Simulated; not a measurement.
# Pd3Gd, PBE +U: a self-consistent calculation at fixed positions

Program: an electronic-structure code (development build), plane waves with its own PAW datasets. The cell is strained, with displaced atoms. It was generated, and needn't be a real material.

## Input

Lengths are in Å, energies in eV and positions fractional. Keys for the starting density, mixing and convergence are left out.

```yaml
crystal:
  lattice:
    - [3.956445, -0.004814, 0.003858]
    - [-0.004814, 3.963134, -0.008923]
    - [0.003858, -0.008923, 4.001436]
  atoms:
    - { symbol: Pd, position: [0.050513, 0.515671, 0.46091], spin: 1.0 }
    - { symbol: Pd, position: [0.531558, 0.017232, 0.42708], spin: -1.0 }
    - { symbol: Pd, position: [0.486757, 0.464331, 0.922685], spin: 1.0 }
    - { symbol: Gd, position: [0.993972, 0.992336, 0.959963], spin: -7.0 }
kpoints:
  mp_grid: { grid: [5, 5, 5], shift: [0.0, 0.0, 0.0] }
magnetization:
  spin_polarized: true
scf:
  occupations: { method: fermi_dirac, width: 0.0149 }
hamiltonian:
  pseudopotentials: { kind: paw }
  xc: pbe
  hubbard:
    projectors: all-electron-ortho-atomic
    sites:
      - { species: Gd, l: f, u_eff: 7.08 }
      - { species: Pd, l: d, u_eff: 2.14 }
basis:
  ecutwfc: 420
```

## Result

- Free energy: -30251.0589 eV per cell, -7562.7647 eV per atom (its zero depends on the PAW datasets)
- Energy extrapolated to zero smearing: -30251.0580 eV per cell
- Valence electrons: 72
- k-points at the start of the run: 63
- Spin: collinear
- Total spin moment of the cell: about -7.1 μB

Electrons near each atom are the smooth valence density's integral over a sphere (radii in Å: Pd 1.40, Gd 1.40). The spheres may overlap, only waves up to 11 Å⁻¹ are summed, and the values aren't ionic charges. The spin moments are the program's own, from other spheres that don't overlap.

| Atom | Electrons | Spin moment, μB |
|---|---|---|
| Pd 1 | 17.60 | 0.01 |
| Pd 2 | 17.60 | 0.02 |
| Pd 3 | 17.63 | 0.02 |
| Gd 4 | 16.06 | -6.98 |

Long-wave Fourier components of the smooth valence density, as its integral over the cell times exp(-iG·r), in electrons:

| h k l | d, Å | Re | Im |
|---|---|---|---|
| 0 0 1 | 4.001 | -1.39 | 0.10 |
| 0 1 0 | 3.963 | -0.93 | -2.62 |
| 1 0 0 | 3.956 | -1.63 | -2.26 |
| 0 1 -1 | 2.822 | 0.00 | 3.08 |
| 1 0 1 | 2.816 | -0.26 | 0.47 |
| 1 0 -1 | 2.811 | -1.21 | 1.37 |
| 0 1 1 | 2.809 | 1.54 | -6.52 |
| 1 -1 0 | 2.803 | -1.07 | 1.73 |
| 1 1 0 | 2.797 | -0.35 | 12.0 |
| 1 -1 1 | 2.301 | 33.4 | 8.38 |
| 1 1 -1 | 2.294 | 30.0 | -14.5 |
| 1 -1 -1 | 2.291 | 30.4 | -15.9 |
| 1 1 1 | 2.290 | 31.2 | 8.79 |
| 0 0 2 | 2.001 | 20.9 | 18.6 |

This state isn't known to be the ground state.
